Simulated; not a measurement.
# Rh12Ca2As8, a composed functional: a self-consistent calculation at fixed positions

Program: an electronic-structure code (development build), plane waves with its own PAW datasets. The cell is a crystal's, with a point defect. It was generated, and needn't be a real material.

## Input

Lengths are in Å, energies in eV and positions fractional. Keys for the starting density, mixing and convergence are left out.

```yaml
crystal:
  lattice:
    - [7.229168, -0.260736, 0.074387]
    - [-3.840388, 6.397628, -0.00653]
    - [0.077579, 0.036926, 7.438758]
  atoms:
    - { symbol: Rh, position: [0.524401, 0.452496, 0.996899] }
    - { symbol: Rh, position: [0.532457, 0.469375, 0.48274] }
    - { symbol: Rh, position: [0.929753, 0.444075, 0.994766] }
    - { symbol: Rh, position: [0.971307, 0.467354, 0.499243] }
    - { symbol: Rh, position: [0.539611, 0.062711, 0.969562] }
    - { symbol: Rh, position: [0.546633, 0.090068, 0.50033] }
    - { symbol: Rh, position: [0.009105, 0.991322, 0.999679] }
    - { symbol: Ca, position: [0.973909, 0.978708, 0.490792] }
    - { symbol: As, position: [0.828001, 0.213363, 0.244627] }
    - { symbol: As, position: [0.820124, 0.187594, 0.747549] }
    - { symbol: As, position: [0.398017, 0.18835, 0.259336] }
    - { symbol: As, position: [0.378051, 0.176088, 0.75755] }
    - { symbol: As, position: [0.798014, 0.625258, 0.219503] }
    - { symbol: As, position: [0.819109, 0.613476, 0.756407] }
    - { symbol: As, position: [0.350871, 0.657578, 0.983748] }
    - { symbol: As, position: [0.340827, 0.646744, 0.492193] }
    - { symbol: Rh, position: [0.199484, 0.816317, 0.246425] }
    - { symbol: Rh, position: [0.194952, 0.790462, 0.746103] }
    - { symbol: Ca, position: [0.588608, 0.78246, 0.243116] }
    - { symbol: Rh, position: [0.612597, 0.804578, 0.75192] }
    - { symbol: Rh, position: [0.204718, 0.423453, 0.257797] }
    - { symbol: Rh, position: [0.185947, 0.369609, 0.754957] }
kpoints:
  mp_grid: { grid: [3, 3, 3], shift: [0.5, 0.0, 0.5] }
magnetization:
  spin_polarized: false
scf:
  occupations: { method: fermi_dirac }
  lower_state_search: "off"
hamiltonian:
  pseudopotentials: { kind: paw }
  xc:
    exchange: { pbe: { weight: 1.0, kappa: 0.784, mu: 0.2501 } }
    correlation: lda
basis:
  ecutwfc: 420
```

## Result

- Free energy: -120648.9028 eV per cell, -5484.0410 eV per atom (its zero depends on the PAW datasets)
- Energy extrapolated to zero smearing: -120648.7079 eV per cell
- Valence electrons: 344
- k-points at the start of the run: 14
- Spin: not polarised

Electrons near each atom are the smooth valence density's integral over a sphere (radii in Å: Rh 1.40, Ca 1.40, As 1.40). The spheres may overlap, only waves up to 11 Å⁻¹ are summed, and the values aren't ionic charges.

| Atom | Electrons |
|---|---|
| Rh 1 | 16.61 |
| Rh 2 | 16.54 |
| Rh 3 | 16.58 |
| Rh 4 | 16.64 |
| Rh 5 | 16.58 |
| Rh 6 | 16.49 |
| Rh 7 | 16.00 |
| Ca 8 | 8.57 |
| As 9 | 14.63 |
| As 10 | 14.84 |
| As 11 | 14.49 |
| As 12 | 14.50 |
| As 13 | 14.54 |
| As 14 | 14.45 |
| As 15 | 14.79 |
| As 16 | 15.04 |
| Rh 17 | 16.44 |
| Rh 18 | 16.56 |
| Ca 19 | 9.38 |
| Rh 20 | 16.58 |
| Rh 21 | 16.79 |
| Rh 22 | 16.64 |

Long-wave Fourier components of the smooth valence density, as its integral over the cell times exp(-iG·r), in electrons:

| h k l | d, Å | Re | Im |
|---|---|---|---|
| 0 0 1 | 7.437 | 10.2 | 9.31 |
| 1 -1 0 | 6.454 | -26.3 | 4.40 |
| 0 1 0 | 6.255 | -31.0 | -4.25 |
| 1 0 0 | 6.063 | -19.4 | -10.0 |
| 1 -1 1 | 4.907 | 0.35 | -6.08 |
| 1 -1 -1 | 4.843 | 14.6 | -3.10 |
| 0 1 1 | 4.813 | 4.86 | 9.98 |
| 0 1 -1 | 4.761 | 10.1 | -7.14 |
| 1 0 1 | 4.753 | 1.04 | 2.22 |
| 1 0 -1 | 4.647 | 9.84 | 6.06 |
| 1 -2 0 | 3.729 | -12.9 | -21.2 |
| 0 0 2 | 3.719 | -20.9 | 11.5 |
| 2 -1 0 | 3.607 | -8.07 | 7.69 |
| 1 1 0 | 3.502 | -1.58 | 5.28 |

This state isn't known to be the ground state.
